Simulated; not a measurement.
# LuSrS2, r2SCAN: a self-consistent calculation at fixed positions

Program: an electronic-structure code (development build), plane waves with its own PAW datasets. The cell is a known structure type with other elements put in, at an estimated volume. It was generated, and needn't be a real material.

## Input

Lengths are in Å, energies in eV and positions fractional. Keys for the starting density, mixing and convergence are left out.

```yaml
crystal:
  lattice:
    - [4.105283, 0.0, 0.0]
    - [-2.052641, 3.555281, 0.0]
    - [0.0, -2.370184, 6.981239]
  atoms:
    - { symbol: Lu, position: [0.5, 0.0, 0.5] }
    - { symbol: Sr, position: [0.0, 0.0, 0.0] }
    - { symbol: S, position: [0.24146, 0.48292, 0.72438] }
    - { symbol: S, position: [0.75854, 0.51708, 0.27562] }
kpoints:
  mp_grid: { grid: [5, 5, 3], shift: [0.0, 0.5, 0.0] }
magnetization:
  spin_polarized: false
scf:
  occupations: { method: fermi_dirac }
  lower_state_search: "off"
hamiltonian:
  pseudopotentials: { kind: paw }
  xc: r2scan
basis:
  ecutwfc: 500
```

## Result

- Free energy: -20119.1822 eV per cell, -5029.7956 eV per atom (its zero depends on the PAW datasets)
- Energy extrapolated to zero smearing: -20119.1593 eV per cell
- Valence electrons: 47
- k-points at the start of the run: 24
- Spin: not polarised

Electrons near each atom are the smooth valence density's integral over a sphere (radii in Å: Lu 1.40, Sr 1.40, S 1.32). The spheres may overlap, only waves up to 11 Å⁻¹ are summed, and the values aren't ionic charges.

| Atom | Electrons |
|---|---|
| Lu 1 | 22.73 |
| Sr 2 | 8.05 |
| S 3 | 5.39 |
| S 4 | 5.39 |

Long-wave Fourier components of the smooth valence density, as its integral over the cell times exp(-iG·r), in electrons:

| h k l | d, Å | Re | Im |
|---|---|---|---|
| 0 0 1 | 6.981 | -16.2 | 0.00 |
| 0 1 -1 | 3.505 | -12.8 | 0.00 |
| 1 0 0 | 3.505 | -12.8 | 0.00 |
| 1 -1 0 | 3.505 | -12.8 | 0.00 |
| 0 0 2 | 3.491 | 17.6 | 0.00 |
| 0 1 0 | 3.366 | 17.1 | 0.00 |
| 1 0 -1 | 3.366 | 17.1 | 0.00 |
| 1 -1 1 | 3.366 | 17.1 | 0.00 |
| 0 1 -2 | 2.941 | 26.5 | 0.00 |
| 1 -1 -1 | 2.941 | 26.5 | 0.00 |
| 1 0 1 | 2.941 | 26.5 | 0.00 |
| 0 1 1 | 2.711 | -10.9 | 0.00 |
| 1 0 -2 | 2.711 | -10.9 | 0.00 |
| 1 -1 2 | 2.711 | -10.9 | 0.00 |

This state isn't known to be the ground state.
